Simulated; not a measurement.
# Na2O2Hg, a composed functional: a self-consistent calculation at fixed positions

Program: an electronic-structure code (development build), plane waves with its own PAW datasets. The cell is strained, with displaced atoms. It was generated, and needn't be a real material.

## Input

Lengths are in Å, energies in eV and positions fractional. Keys for the starting density, mixing and convergence are left out.

```yaml
crystal:
  lattice:
    - [0.01205, 3.415912, -0.01605]
    - [3.366867, 0.01205, 0.011413]
    - [1.66722, 1.745253, -6.615406]
  atoms:
    - { symbol: Na, position: [0.318261, 0.300208, 0.357045] }
    - { symbol: Na, position: [0.663876, 0.659743, 0.657599] }
    - { symbol: O, position: [0.172705, 0.15436, 0.708098] }
    - { symbol: O, position: [0.851336, 0.884632, 0.29267] }
    - { symbol: Hg, position: [0.987885, 0.993287, 0.010252] }
kpoints:
  mp_grid: { grid: [3, 3, 2], shift: [0, 0, 0] }
magnetization:
  spin_polarized: false
scf:
  occupations: { method: gaussian, width: 0.2242 }
hamiltonian:
  pseudopotentials: { kind: paw }
  xc:
    exchange: hjs_pbesol
    correlation: pbesol
    exx: { coeff: 0.256, omega: 0.205 }
basis:
  ecutwfc: 420
```

## Result

The hybrid ran on the mesh above. Its free energy and density were then corrected to a 6×6×3 mesh, by adding the change that a PBEsol run showed between the two meshes.

- Free energy: -17793.5900 eV per cell, -3558.7180 eV per atom (its zero depends on the PAW datasets)
- Valence electrons: 50
- k-points at the start of the run: 10
- Spin: not polarised

Electrons near each atom are the smooth valence density's integral over a sphere (radii in Å: Na 1.40, O 0.95, Hg 1.40). The spheres may overlap, only waves up to 11 Å⁻¹ are summed, and the values aren't ionic charges.

| Atom | Electrons |
|---|---|
| Na 1 | 8.43 |
| Na 2 | 8.41 |
| O 3 | 5.63 |
| O 4 | 5.71 |
| Hg 5 | 19.02 |

Long-wave Fourier components of the smooth valence density, as the integral over the cell of the density times exp(-iG·r), in electrons:

| h k l | d, Å | Re | Im |
|---|---|---|---|
| 0 0 1 | 6.613 | 5.04 | -0.66 |
| 1 0 1 | 3.315 | 13.8 | -0.41 |
| 0 0 2 | 3.306 | 0.50 | -1.28 |
| 1 0 0 | 3.300 | 12.0 | 0.26 |
| 0 1 0 | 3.268 | 13.7 | -0.96 |
| 0 1 1 | 3.257 | 11.9 | -1.48 |
| 1 0 2 | 2.713 | 16.5 | -0.45 |
| 1 0 -1 | 2.688 | 15.7 | 3.46 |
| 0 1 -1 | 2.684 | 16.1 | 4.25 |
| 0 1 2 | 2.667 | 15.9 | 0.47 |
| 1 1 1 | 2.406 | 29.1 | 0.69 |
| 1 -1 0 | 2.389 | 29.0 | -0.15 |
| 1 1 2 | 2.263 | 0.94 | -0.37 |
| 1 1 0 | 2.260 | 0.35 | 0.23 |

This state isn't known to be the ground state.
